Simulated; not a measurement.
# Pt16In8, r2SCAN: a self-consistent calculation at fixed positions

Program: an electronic-structure code (development build), plane waves with its own PAW datasets. The cell is a slab in vacuum. It was generated, and needn't be a real material.

## Input

Lengths are in Å, energies in eV and positions fractional. Keys for the starting density, mixing and convergence are left out.

```yaml
crystal:
  lattice:
    - [8.00194, 0.0, 0.0]
    - [0.194807, -3.985419, 0.0]
    - [0.0, 0.0, 30.60651845]
  atoms:
    - { symbol: Pt, position: [0.091195, 0.264214, 0.44634367] }
    - { symbol: Pt, position: [0.072236, 0.1933, 0.66448733] }
    - { symbol: Pt, position: [0.606663, 0.791802, 0.48548138] }
    - { symbol: Pt, position: [0.604408, 0.795551, 0.72228138] }
    - { symbol: Pt, position: [0.446938, 0.315243, 0.32907459] }
    - { symbol: Pt, position: [0.465524, 0.324791, 0.55230123] }
    - { symbol: Pt, position: [0.949729, 0.736498, 0.37888749] }
    - { symbol: Pt, position: [0.981857, 0.77067, 0.60172354] }
    - { symbol: In, position: [0.374763, 0.317022, 0.46694985] }
    - { symbol: In, position: [0.425407, 0.303107, 0.69799509] }
    - { symbol: In, position: [0.886916, 0.769956, 0.4685792] }
    - { symbol: In, position: [0.915344, 0.790836, 0.69216407] }
    - { symbol: In, position: [0.123051, 0.282432, 0.35961638] }
    - { symbol: In, position: [0.100574, 0.278558, 0.57648891] }
    - { symbol: In, position: [0.628657, 0.757877, 0.33911498] }
    - { symbol: In, position: [0.664653, 0.726072, 0.56915796] }
    - { symbol: Pt, position: [0.724746, 0.301454, 0.41204781] }
    - { symbol: Pt, position: [0.679056, 0.221791, 0.64618074] }
    - { symbol: Pt, position: [0.200339, 0.719756, 0.27771862] }
    - { symbol: Pt, position: [0.159533, 0.743515, 0.51048105] }
    - { symbol: Pt, position: [0.825478, 0.398349, 0.30579211] }
    - { symbol: Pt, position: [0.830372, 0.317945, 0.54318145] }
    - { symbol: Pt, position: [0.322159, 0.745542, 0.40639243] }
    - { symbol: Pt, position: [0.342565, 0.837008, 0.62553374] }
kpoints:
  mp_grid: { grid: [3, 5, 1], shift: [0.5, 0.0, 0.0] }
magnetization:
  spin_polarized: false
scf:
  occupations: { method: gaussian, width: 0.0378 }
  lower_state_search: "off"
hamiltonian:
  pseudopotentials: { kind: paw }
  xc: r2scan
efield:
  axis: 3
  dipole_correction: true
basis:
  ecutwfc: 500
```

## Result

- Free energy: -245471.2601 eV per cell, -10227.9692 eV per atom (its zero depends on the PAW datasets)
- Energy extrapolated to zero smearing: -245471.2526 eV per cell
- Valence electrons: 392
- k-points at the start of the run: 8
- Spin: not polarised

Electrons near each atom are the smooth valence density's integral over a sphere (radii in Å: Pt 1.40, In 1.40). The spheres may overlap, only waves up to 11 Å⁻¹ are summed, and the values aren't ionic charges.

| Atom | Electrons |
|---|---|
| Pt 1 | 17.20 |
| Pt 2 | 17.19 |
| Pt 3 | 17.12 |
| Pt 4 | 16.95 |
| Pt 5 | 16.99 |
| Pt 6 | 17.01 |
| Pt 7 | 17.17 |
| Pt 8 | 17.36 |
| In 9 | 11.82 |
| In 10 | 11.56 |
| In 11 | 11.96 |
| In 12 | 11.79 |
| In 13 | 11.77 |
| In 14 | 12.17 |
| In 15 | 11.91 |
| In 16 | 12.17 |
| Pt 17 | 16.77 |
| Pt 18 | 16.80 |
| Pt 19 | 16.58 |
| Pt 20 | 16.98 |
| Pt 21 | 16.91 |
| Pt 22 | 17.34 |
| Pt 23 | 16.87 |
| Pt 24 | 16.73 |

Long-wave Fourier components of the smooth valence density, as its integral over the cell times exp(-iG·r), in electrons:

| h k l | d, Å | Re | Im |
|---|---|---|---|
| 0 0 1 | 30.607 | -270 | 2.55 |
| 0 0 2 | 15.303 | 40.1 | -1.60 |
| 0 0 3 | 10.202 | 71.7 | -0.38 |
| 1 0 0 | 7.992 | 10.5 | 7.77 |
| 1 0 1 | 7.733 | -27.6 | -14.9 |
| 1 0 -1 | 7.733 | 1.01 | 6.08 |
| 0 0 4 | 7.652 | -26.8 | -0.62 |
| 1 0 2 | 7.084 | 17.0 | -2.18 |
| 1 0 -2 | 7.084 | 7.87 | -2.65 |
| 1 0 3 | 6.292 | 9.25 | 14.9 |
| 1 0 -3 | 6.292 | -5.27 | -5.12 |
| 0 0 5 | 6.121 | -34.2 | 3.07 |
| 1 0 4 | 5.527 | -12.6 | 5.56 |
| 1 0 -4 | 5.527 | -26.0 | -2.94 |

This state isn't known to be the ground state.
